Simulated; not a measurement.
# Fe2Al4O8, a composed functional: a self-consistent calculation at fixed positions

Program: an electronic-structure code (development build), plane waves with its own PAW datasets. The cell is strained, with displaced atoms. It was generated, and needn't be a real material.

## Input

Lengths are in Å, energies in eV and positions fractional. Keys for the starting density, mixing and convergence are left out.

```yaml
crystal:
  lattice:
    - [-0.053422, 4.127041, 4.109215]
    - [4.053773, -0.010863, 4.066656]
    - [4.067495, 4.098204, -0.024584]
  atoms:
    - { symbol: Fe, position: [0.083053, 0.13133, 0.138089] }
    - { symbol: Fe, position: [0.860442, 0.902508, 0.856672] }
    - { symbol: Al, position: [0.501328, 0.547248, 0.432206] }
    - { symbol: Al, position: [0.975709, 0.481648, 0.520281] }
    - { symbol: Al, position: [0.526072, 0.481682, 0.969677] }
    - { symbol: Al, position: [0.501732, 0.976503, 0.535452] }
    - { symbol: O, position: [0.310282, 0.219613, 0.298466] }
    - { symbol: O, position: [0.32536, 0.758868, 0.687243] }
    - { symbol: O, position: [0.274441, 0.265574, 0.729144] }
    - { symbol: O, position: [0.699419, 0.287852, 0.804183] }
    - { symbol: O, position: [0.682375, 0.241715, 0.274414] }
    - { symbol: O, position: [0.741798, 0.6972, 0.740904] }
    - { symbol: O, position: [0.272669, 0.710424, 0.24881] }
    - { symbol: O, position: [0.677744, 0.757978, 0.331767] }
kpoints:
  mp_grid: { grid: [4, 4, 4], shift: [0.0, 0.5, 0.0] }
magnetization:
  spin_polarized: false
scf:
  occupations: { method: gaussian, width: 0.0204 }
  lower_state_search: "off"
hamiltonian:
  pseudopotentials: { kind: paw }
  xc:
    exchange: { pbe: { weight: 1.0, kappa: 0.523, mu: 0.2212 } }
    correlation: pbe
basis:
  ecutwfc: 420
```

## Result

- Free energy: -15622.8397 eV per cell, -1115.9171 eV per atom (its zero depends on the PAW datasets)
- Energy extrapolated to zero smearing: -15622.8381 eV per cell
- Valence electrons: 92
- k-points at the start of the run: 32
- Spin: not polarised

Electrons near each atom are the smooth valence density's integral over a sphere (radii in Å: Fe 1.40, Al 1.40, O 0.95). The spheres may overlap, only waves up to 11 Å⁻¹ are summed, and the values aren't ionic charges.

| Atom | Electrons |
|---|---|
| Fe 1 | 15.73 |
| Fe 2 | 15.58 |
| Al 3 | 4.31 |
| Al 4 | 3.13 |
| Al 5 | 5.33 |
| Al 6 | 5.50 |
| O 7 | 5.76 |
| O 8 | 5.89 |
| O 9 | 5.71 |
| O 10 | 6.00 |
| O 11 | 5.84 |
| O 12 | 5.93 |
| O 13 | 5.79 |
| O 14 | 5.92 |

Long-wave Fourier components of the smooth valence density, as its integral over the cell times exp(-iG·r), in electrons:

| h k l | d, Å | Re | Im |
|---|---|---|---|
| 1 0 0 | 4.785 | 4.98 | 3.87 |
| 0 0 1 | 4.740 | 8.23 | 0.74 |
| 0 1 0 | 4.719 | 14.7 | -2.03 |
| 1 1 1 | 4.702 | -6.02 | -1.38 |
| 1 0 1 | 4.118 | 0.62 | 4.23 |
| 1 1 0 | 4.100 | 3.71 | -1.58 |
| 0 1 1 | 4.087 | -1.96 | -6.85 |
| 1 0 -1 | 2.918 | 25.3 | 3.82 |
| 1 -1 0 | 2.915 | 21.8 | 4.10 |
| 2 1 1 | 2.912 | -25.1 | -6.82 |
| 0 1 -1 | 2.899 | 21.1 | -3.21 |
| 1 1 2 | 2.887 | -23.8 | -5.24 |
| 1 2 1 | 2.871 | -23.7 | 2.31 |
| 2 0 1 | 2.494 | -13.1 | -7.55 |

This state isn't known to be the ground state.
